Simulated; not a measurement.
# SrAuBi, PBEsol with spin-orbit coupling: a self-consistent calculation at fixed positions

Program: an electronic-structure code (development build), plane waves with its own PAW datasets. The cell is a known structure type with other elements put in, at an estimated volume. It was generated, and needn't be a real material.

## Input

Lengths are in Å, energies in eV and positions fractional. Keys for the starting density, mixing and convergence are left out.

```yaml
crystal:
  lattice:
    - [0.0, 3.501124, 3.501124]
    - [3.501124, 0.0, 3.501124]
    - [3.501124, 3.501124, 0.0]
  atoms:
    - { symbol: Sr, position: [0.0, 0.0, 0.0] }
    - { symbol: Au, position: [0.25, 0.25, 0.25] }
    - { symbol: Bi, position: [0.5, 0.5, 0.5] }
kpoints:
  mp_grid: { grid: [5, 5, 5], shift: [0.0, 0.0, 0.0] }
magnetization:
  noncollinear: true
  spin_orbit: true
scf:
  occupations: { method: fermi_dirac }
hamiltonian:
  pseudopotentials: { kind: paw_fr }
  xc: pbesol
basis:
  ecutwfc: 420
```

## Result

- Free energy: -28821.6672 eV per cell, -9607.2224 eV per atom (its zero depends on the PAW datasets)
- Energy extrapolated to zero smearing: -28821.6537 eV per cell
- Valence electrons: 44
- k-points at the start of the run: 10
- Spin: spinor wavefunctions, with every site's spin moment under 0.01 μB

Electrons near each atom are the smooth valence density's integral over a sphere (radii in Å: Sr 1.40, Au 1.40, Bi 1.40). The spheres may overlap, only waves up to 11 Å⁻¹ are summed, and the values aren't ionic charges.

| Atom | Electrons |
|---|---|
| Sr 1 | 8.12 |
| Au 2 | 17.89 |
| Bi 3 | 12.93 |

Long-wave Fourier components of the smooth valence density, as the integral over the cell of the density times exp(-iG·r), in electrons:

| h k l | d, Å | Re | Im |
|---|---|---|---|
| 0 0 1 | 4.043 | -4.11 | -14.5 |
| 0 1 0 | 4.043 | -4.11 | -14.5 |
| 1 0 0 | 4.043 | -4.11 | -14.5 |
| 1 1 1 | 4.043 | -4.11 | 14.5 |
| 0 1 1 | 3.501 | 1.45 | 0.00 |
| 1 0 1 | 3.501 | 1.45 | 0.00 |
| 1 1 0 | 3.501 | 1.45 | 0.00 |
| 1 2 1 | 2.476 | 19.3 | 0.00 |
| 2 1 1 | 2.476 | 19.3 | 0.00 |
| 0 1 -1 | 2.476 | 19.3 | 0.00 |
| 1 0 -1 | 2.476 | 19.3 | 0.00 |
| 1 1 2 | 2.476 | 19.3 | 0.00 |
| 1 -1 0 | 2.476 | 19.3 | 0.00 |
| 0 1 2 | 2.111 | -2.17 | 7.59 |

This state isn't known to be the ground state.
